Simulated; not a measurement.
# O9P3KRh, PBE +U: a self-consistent calculation at fixed positions

Program: an electronic-structure code (development build), plane waves with its own PAW datasets. The cell is a known structure type with other elements put in, at an estimated volume. It was generated, and needn't be a real material.

## Input

Lengths are in Å, energies in eV and positions fractional. Keys for the starting density, mixing and convergence are left out.

```yaml
crystal:
  lattice:
    - [5.052859, 2.917269, 2.327615]
    - [-5.052859, 2.917269, 2.327615]
    - [0.0, -5.834537, 2.327615]
  atoms:
    - { symbol: O, position: [0.6401, 0.9022, 0.9425] }
    - { symbol: O, position: [0.9425, 0.6401, 0.9022] }
    - { symbol: O, position: [0.9022, 0.9425, 0.6401] }
    - { symbol: P, position: [0.4795, 0.0311, 0.8974] }
    - { symbol: P, position: [0.8974, 0.4795, 0.0311] }
    - { symbol: P, position: [0.0311, 0.8974, 0.4795] }
    - { symbol: O, position: [0.2751, 0.8695, 0.6217] }
    - { symbol: O, position: [0.6217, 0.2751, 0.8695] }
    - { symbol: O, position: [0.8695, 0.6217, 0.2751] }
    - { symbol: K, position: [0.4933, 0.4933, 0.4933] }
    - { symbol: O, position: [0.3653, 0.0995, 0.0686] }
    - { symbol: O, position: [0.0686, 0.3653, 0.0995] }
    - { symbol: O, position: [0.0995, 0.0686, 0.3653] }
    - { symbol: Rh, position: [0.0, 0.0, 0.0], spin: 1.0 }
kpoints:
  mp_grid: { grid: [4, 4, 4], shift: [0.5, 0.5, 0.5] }
magnetization:
  spin_polarized: true
scf:
  occupations: { method: methfessel_paxton, width: 0.1705 }
hamiltonian:
  pseudopotentials: { kind: paw }
  xc: pbe
  hubbard:
    sites: [{ species: Rh, l: d, u_eff: 1.25 }]
    projectors: all-electron-ortho-atomic
basis:
  ecutwfc: 420
```

## Result

- Free energy: -15317.1577 eV per cell, -1094.0827 eV per atom (its zero depends on the PAW datasets)
- Energy extrapolated to zero smearing: -15317.1523 eV per cell
- Valence electrons: 95
- k-points at the start of the run: 12
- Spin: collinear
- Total spin moment of the cell: about 1.0 μB

Electrons near each atom are the smooth valence density's integral over a sphere (radii in Å: O 0.95, P 1.39, K 1.40, Rh 1.40). The spheres may overlap, only waves up to 11 Å⁻¹ are summed, and the values aren't ionic charges. The spin moments are the program's own, from other spheres that don't overlap.

| Atom | Electrons | Spin moment, μB |
|---|---|---|
| O 1 | 5.95 | 0.01 |
| O 2 | 5.95 | 0.01 |
| O 3 | 5.95 | 0.01 |
| P 4 | 9.61 | 0.01 |
| P 5 | 9.61 | 0.01 |
| P 6 | 9.61 | 0.01 |
| O 7 | 6.01 | 0.00 |
| O 8 | 6.01 | 0.00 |
| O 9 | 6.01 | 0.00 |
| K 10 | 7.83 | 0.00 |
| O 11 | 5.94 | 0.01 |
| O 12 | 5.94 | 0.01 |
| O 13 | 5.94 | 0.01 |
| Rh 14 | 16.57 | 0.67 |

Eigenvalues of the Hubbard occupation matrices (spin up; spin down):

- Rh 14 4d: 0.64 0.64 0.99 0.99 0.99; 0.26 0.26 0.99 0.99 0.99

Long-wave Fourier components of the smooth valence density, as its integral over the cell times exp(-iG·r), in electrons:

| h k l | d, Å | Re | Im |
|---|---|---|---|
| 0 0 1 | 5.458 | 20.9 | 2.73 |
| 0 1 0 | 5.458 | 20.9 | 2.73 |
| 1 0 0 | 5.458 | 20.9 | 2.73 |
| 1 -1 0 | 5.053 | 16.4 | -17.3 |
| 0 1 -1 | 5.053 | 16.4 | -17.3 |
| 1 0 -1 | 5.053 | 16.4 | 17.3 |
| 1 -1 1 | 3.708 | -7.35 | -6.26 |
| 1 -1 -1 | 3.708 | -7.35 | 6.26 |
| 1 1 -1 | 3.708 | -7.35 | -6.26 |
| 0 1 1 | 3.243 | 4.47 | -0.57 |
| 1 0 1 | 3.243 | 4.47 | -0.57 |
| 1 1 0 | 3.243 | 4.47 | -0.57 |
| 1 -2 0 | 2.989 | 11.0 | 1.33 |
| 2 0 -1 | 2.989 | 11.0 | -1.33 |

This state isn't known to be the ground state.
